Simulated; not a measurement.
# LuN, PBE: a self-consistent calculation at fixed positions

Program: an electronic-structure code (development build), plane waves with its own PAW datasets. The cell is a known structure type with other elements put in, then strained and with its atoms displaced. It was generated, and needn't be a real material.

## Input

Lengths are in Å, energies in eV and positions fractional. Keys for the starting density, mixing and convergence are left out.

```yaml
crystal:
  lattice:
    - [-0.045824, 2.449024, 2.502053]
    - [2.328804, 0.033131, 2.423099]
    - [2.426033, 2.467298, -0.064098]
  atoms:
    - { symbol: Lu, position: [0.992474, 0.971911, 0.013666] }
    - { symbol: "N", position: [0.504809, 0.54692, 0.461294] }
kpoints:
  mp_grid: { grid: [6, 7, 6], shift: [0.0, 0.5, 0.5] }
magnetization:
  spin_polarized: false
scf:
  occupations: { method: fermi_dirac }
  lower_state_search: "off"
hamiltonian:
  pseudopotentials: { kind: paw }
  xc: pbe
basis:
  ecutwfc: 420
```

## Result

- Free energy: -15119.7821 eV per cell, -7559.8910 eV per atom (its zero depends on the PAW datasets)
- Energy extrapolated to zero smearing: -15119.7820 eV per cell
- Valence electrons: 30
- k-points at the start of the run: 126
- Spin: not polarised

Electrons near each atom are the smooth valence density's integral over a sphere (radii in Å: Lu 1.40, N 1.02). The spheres may overlap, only waves up to 11 Å⁻¹ are summed, and the values aren't ionic charges.

| Atom | Electrons |
|---|---|
| Lu 1 | 23.01 |
| N 2 | 4.82 |

Long-wave Fourier components of the smooth valence density, as its integral over the cell times exp(-iG·r), in electrons:

| h k l | d, Å | Re | Im |
|---|---|---|---|
| 0 0 1 | 2.892 | 13.5 | -2.28 |
| 1 0 0 | 2.862 | 13.3 | 0.90 |
| 1 1 1 | 2.792 | 13.1 | 2.54 |
| 0 1 0 | 2.741 | 13.0 | 3.81 |
| 1 1 0 | 2.491 | 17.6 | 2.42 |
| 1 0 1 | 2.441 | 17.8 | 0.04 |
| 0 1 1 | 2.397 | 17.5 | 1.19 |
| 1 0 -1 | 1.780 | 12.4 | 1.03 |
| 2 1 1 | 1.750 | 12.0 | 1.81 |
| 0 1 -1 | 1.738 | 11.6 | 1.99 |
| 1 1 2 | 1.729 | 12.0 | 0.79 |
| 1 -1 0 | 1.692 | 11.5 | -0.96 |
| 1 2 1 | 1.679 | 10.9 | 2.64 |
| 1 1 -1 | 1.519 | 7.52 | 3.22 |

This state isn't known to be the ground state.
